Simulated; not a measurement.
# Zr4Pd2, PBEsol: a self-consistent calculation at fixed positions

Program: an electronic-structure code (development build), plane waves with its own PAW datasets. The cell is strained, with displaced atoms. It was generated, and needn't be a real material.

## Input

Lengths are in Å, energies in eV and positions fractional. Keys for the starting density, mixing and convergence are left out.

```yaml
crystal:
  lattice:
    - [-1.622523, 1.586239, 5.337409]
    - [3.300627, 0.135529, -0.024286]
    - [0.271058, 6.589026, 0.008198]
  atoms:
    - { symbol: Zr, position: [0.693124, 0.354418, 0.327209] }
    - { symbol: Zr, position: [0.691912, 0.31632, 0.83755] }
    - { symbol: Zr, position: [0.307612, 0.63601, 0.165934] }
    - { symbol: Zr, position: [0.279137, 0.626418, 0.67558] }
    - { symbol: Pd, position: [0.014424, 0.978734, 0.978021] }
    - { symbol: Pd, position: [0.976862, 0.967489, 0.524537] }
kpoints:
  mp_grid: { grid: [4, 6, 3], shift: [0.5, 0.5, 0.0] }
magnetization:
  spin_polarized: false
scf:
  occupations: { method: fermi_dirac, width: 0.0211 }
  lower_state_search: "off"
hamiltonian:
  pseudopotentials: { kind: paw }
  xc: pbesol
basis:
  ecutwfc: 420
```

## Result

- Free energy: -30330.2947 eV per cell, -5055.0491 eV per atom (its zero depends on the PAW datasets)
- Energy extrapolated to zero smearing: -30330.2913 eV per cell
- Valence electrons: 84
- k-points at the start of the run: 36
- Spin: not polarised

Electrons near each atom are the smooth valence density's integral over a sphere (radii in Å: Zr 1.40, Pd 1.40). The spheres may overlap, only waves up to 11 Å⁻¹ are summed, and the values aren't ionic charges.

| Atom | Electrons |
|---|---|
| Zr 1 | 10.06 |
| Zr 2 | 10.17 |
| Zr 3 | 10.10 |
| Zr 4 | 10.18 |
| Pd 5 | 17.56 |
| Pd 6 | 17.51 |

Long-wave Fourier components of the smooth valence density, as the integral over the cell of the density times exp(-iG·r), in electrons:

| h k l | d, Å | Re | Im |
|---|---|---|---|
| 0 0 1 | 6.274 | 1.14 | 4.68 |
| 1 0 0 | 5.323 | 19.1 | 0.39 |
| 1 0 1 | 4.830 | -0.19 | 2.39 |
| 1 0 -1 | 3.568 | -1.34 | -7.77 |
| 1 -1 0 | 3.159 | 9.61 | -2.49 |
| 1 0 2 | 3.143 | 7.79 | -0.12 |
| 0 0 2 | 3.137 | 10.0 | -0.12 |
| 0 1 0 | 3.132 | 9.02 | 2.58 |
| 0 1 1 | 3.009 | 0.48 | 3.02 |
| 1 -1 1 | 2.831 | -1.02 | 0.61 |
| 1 -1 -1 | 2.811 | -0.60 | -3.07 |
| 2 0 1 | 2.764 | 1.41 | -2.14 |
| 2 0 0 | 2.661 | 4.27 | -0.43 |
| 0 1 -1 | 2.632 | 0.48 | -4.60 |

This state isn't known to be the ground state.
